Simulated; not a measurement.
# Na4O4Pt2, r2SCAN: a self-consistent calculation at fixed positions

Program: an electronic-structure code (development build), plane waves with its own PAW datasets. The cell is a slab in vacuum. It was generated, and needn't be a real material.

## Input

Lengths are in Å, energies in eV and positions fractional. Keys for the starting density, mixing and convergence are left out.

```yaml
crystal:
  lattice:
    - [3.176909, 0.0, 0.0]
    - [1.705347, 5.330374, 0.0]
    - [0.0, 0.0, 20.476268]
  atoms:
    - { symbol: Na, position: [0.395578, 0.295333, 0.031849] }
    - { symbol: Na, position: [0.525927, 0.869436, 0.234725] }
    - { symbol: Na, position: [0.913634, 0.33084, 0.15785] }
    - { symbol: Na, position: [0.046054, 0.932034, 0.363195] }
    - { symbol: O, position: [0.519601, 0.051687, 0.132037] }
    - { symbol: O, position: [0.703949, 0.685598, 0.335101] }
    - { symbol: O, position: [0.700299, 0.607018, 0.075192] }
    - { symbol: O, position: [0.863243, 0.215125, 0.277963] }
    - { symbol: Pt, position: [0.143406, 0.793001, 0.107456] }
    - { symbol: Pt, position: [0.318147, 0.414564, 0.300043] }
kpoints:
  mp_grid: { grid: [6, 4, 1], shift: [0.5, 0.0, 0.0] }
magnetization:
  spin_polarized: false
scf:
  occupations: { method: cold, width: 0.0284 }
  lower_state_search: "off"
hamiltonian:
  pseudopotentials: { kind: paw }
  xc: r2scan
basis:
  ecutwfc: 500
```

## Result

- Free energy: -33301.1026 eV per cell, -3330.1103 eV per atom (its zero depends on the PAW datasets)
- Energy extrapolated to zero smearing: -33301.1024 eV per cell
- Valence electrons: 96
- k-points at the start of the run: 12
- Spin: not polarised

Electrons near each atom are the smooth valence density's integral over a sphere (radii in Å: Na 1.40, O 0.95, Pt 1.40). The spheres may overlap, only waves up to 11 Å⁻¹ are summed, and the values aren't ionic charges.

| Atom | Electrons |
|---|---|
| Na 1 | 8.24 |
| Na 2 | 8.40 |
| Na 3 | 8.53 |
| Na 4 | 8.54 |
| O 5 | 5.65 |
| O 6 | 5.61 |
| O 7 | 5.74 |
| O 8 | 5.78 |
| Pt 9 | 17.25 |
| Pt 10 | 17.26 |

Long-wave Fourier components of the smooth valence density, as its integral over the cell times exp(-iG·r), in electrons:

| h k l | d, Å | Re | Im |
|---|---|---|---|
| 0 0 1 | 20.476 | 22.3 | -71.1 |
| 0 0 2 | 10.238 | -21.0 | -14.5 |
| 0 0 3 | 6.825 | 14.3 | -12.1 |
| 0 1 0 | 5.330 | -2.60 | 3.02 |
| 0 1 1 | 5.159 | 1.45 | 2.62 |
| 0 1 -1 | 5.159 | -2.64 | -0.25 |
| 0 0 4 | 5.119 | -15.1 | -32.4 |
| 0 1 2 | 4.728 | 6.11 | -0.39 |
| 0 1 -2 | 4.728 | -3.99 | 7.84 |
| 0 1 3 | 4.201 | 2.93 | -10.3 |
| 0 1 -3 | 4.201 | -24.9 | -0.58 |
| 0 0 5 | 4.095 | -27.1 | 6.43 |
| 0 1 4 | 3.692 | -7.07 | -3.93 |
| 0 1 -4 | 3.692 | -10.3 | -30.0 |

This state isn't known to be the ground state.
